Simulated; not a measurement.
# Sm2O2Cl2, PBE: a self-consistent calculation at fixed positions

Program: an electronic-structure code (development build), plane waves with its own PAW datasets. The cell is strained, with displaced atoms. It was generated, and needn't be a real material.

## Input

Lengths are in Å, energies in eV and positions fractional. Keys for the starting density, mixing and convergence are left out.

```yaml
crystal:
  lattice:
    - [3.866918, -0.016932, -0.026789]
    - [-0.016932, 3.901634, -0.055035]
    - [-0.045216, -0.092891, 6.432185]
  atoms:
    - { symbol: Sm, position: [0.935003, 0.564397, 0.206045] }
    - { symbol: Sm, position: [0.469692, 0.91952, 0.780374] }
    - { symbol: O, position: [0.026174, 0.014636, 0.018118] }
    - { symbol: O, position: [0.475736, 0.464261, 0.991121] }
    - { symbol: Cl, position: [0.963583, 0.514765, 0.624637] }
    - { symbol: Cl, position: [0.476245, 0.021038, 0.348805] }
kpoints:
  mp_grid: { grid: [5, 5, 3], shift: [0.5, 0.5, 0.0] }
magnetization:
  spin_polarized: false
scf:
  occupations: { method: fermi_dirac }
  lower_state_search: "off"
hamiltonian:
  pseudopotentials: { kind: paw }
  xc: pbe
basis:
  ecutwfc: 420
```

## Result

- Free energy: -19784.4826 eV per cell, -3297.4138 eV per atom (its zero depends on the PAW datasets)
- Energy extrapolated to zero smearing: -19783.7722 eV per cell
- Valence electrons: 58
- k-points at the start of the run: 38
- Spin: not polarised

Electrons near each atom are the smooth valence density's integral over a sphere (radii in Å: Sm 1.40, O 0.95, Cl 1.28). The spheres may overlap, only waves up to 11 Å⁻¹ are summed, and the values aren't ionic charges.

| Atom | Electrons |
|---|---|
| Sm 1 | 13.83 |
| Sm 2 | 13.77 |
| O 3 | 5.64 |
| O 4 | 5.64 |
| Cl 5 | 6.37 |
| Cl 6 | 6.35 |

Long-wave Fourier components of the smooth valence density, as its integral over the cell times exp(-iG·r), in electrons:

| h k l | d, Å | Re | Im |
|---|---|---|---|
| 0 0 1 | 6.430 | 9.96 | -0.73 |
| 0 1 0 | 3.900 | -0.38 | 7.67 |
| 1 0 0 | 3.866 | -0.77 | 0.99 |
| 0 1 -1 | 3.378 | 1.42 | -9.38 |
| 1 0 -1 | 3.334 | -4.12 | 11.3 |
| 0 1 1 | 3.293 | -1.83 | 10.0 |
| 1 0 1 | 3.293 | 4.34 | -13.4 |
| 0 0 2 | 3.215 | -8.29 | -2.12 |
| 1 -1 0 | 2.758 | -10.5 | -5.78 |
| 1 1 0 | 2.734 | -12.0 | -5.06 |
| 1 -1 1 | 2.544 | 1.36 | -2.44 |
| 1 1 -1 | 2.543 | 3.51 | -1.72 |
| 1 -1 -1 | 2.526 | 15.8 | 1.35 |
| 0 1 -2 | 2.516 | -1.85 | -16.2 |

This state isn't known to be the ground state.
